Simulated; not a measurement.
# PdK2Cl6, PBE: a self-consistent calculation at fixed positions

Program: an electronic-structure code (development build), plane waves with its own PAW datasets. The cell is strained, with displaced atoms. It was generated, and needn't be a real material.

## Input

Lengths are in Å, energies in eV and positions fractional. Keys for the starting density, mixing and convergence are left out.

```yaml
crystal:
  lattice:
    - [0.089113, 4.927165, 4.856908]
    - [4.945947, -0.003478, 4.949499]
    - [4.853738, 4.927547, 0.088731]
  atoms:
    - { symbol: Pd, position: [0.994077, 0.045211, 0.971394] }
    - { symbol: K, position: [0.24336, 0.241709, 0.264939] }
    - { symbol: K, position: [0.719003, 0.76396, 0.756363] }
    - { symbol: Cl, position: [0.810761, 0.194065, 0.207283] }
    - { symbol: Cl, position: [0.250737, 0.739974, 0.191071] }
    - { symbol: Cl, position: [0.250533, 0.755448, 0.774687] }
    - { symbol: Cl, position: [0.736773, 0.221265, 0.789877] }
    - { symbol: Cl, position: [0.292071, 0.225941, 0.744934] }
    - { symbol: Cl, position: [0.74571, 0.786759, 0.282634] }
kpoints:
  mp_grid: { grid: [3, 3, 3], shift: [0.5, 0.5, 0.5] }
magnetization:
  spin_polarized: false
scf:
  occupations: { method: fermi_dirac }
  lower_state_search: "off"
hamiltonian:
  pseudopotentials: { kind: paw }
  xc: pbe
basis:
  ecutwfc: 420
```

## Result

- Free energy: -16532.6199 eV per cell, -1836.9578 eV per atom (its zero depends on the PAW datasets)
- Energy extrapolated to zero smearing: -16532.6001 eV per cell
- Valence electrons: 78
- k-points at the start of the run: 14
- Spin: not polarised

Electrons near each atom are the smooth valence density's integral over a sphere (radii in Å: Pd 1.40, K 1.40, Cl 1.28). The spheres may overlap, only waves up to 11 Å⁻¹ are summed, and the values aren't ionic charges.

| Atom | Electrons |
|---|---|
| Pd 1 | 18.06 |
| K 2 | 7.80 |
| K 3 | 7.82 |
| Cl 4 | 6.82 |
| Cl 5 | 6.19 |
| Cl 6 | 6.22 |
| Cl 7 | 6.29 |
| Cl 8 | 6.19 |
| Cl 9 | 6.14 |

Long-wave Fourier components of the smooth valence density, as the integral over the cell of the density times exp(-iG·r), in electrons:

| h k l | d, Å | Re | Im |
|---|---|---|---|
| 0 1 0 | 5.709 | 21.1 | -3.88 |
| 1 1 1 | 5.703 | 22.7 | -0.87 |
| 0 0 1 | 5.565 | 19.4 | 3.27 |
| 1 0 0 | 5.564 | 14.3 | 0.11 |
| 1 0 1 | 4.929 | 11.8 | -2.21 |
| 1 1 0 | 4.856 | 11.5 | -1.96 |
| 0 1 1 | 4.853 | 11.8 | -1.93 |
| 1 2 1 | 3.499 | 15.9 | -0.64 |
| 0 1 -1 | 3.461 | 14.7 | -5.21 |
| 1 -1 0 | 3.459 | 15.1 | 8.31 |
| 2 1 1 | 3.458 | 16.1 | 0.82 |
| 1 1 2 | 3.457 | 16.7 | -4.14 |
| 1 0 -1 | 3.370 | 15.6 | 2.24 |
| 1 -1 1 | 2.975 | 8.59 | 4.87 |

This state isn't known to be the ground state.
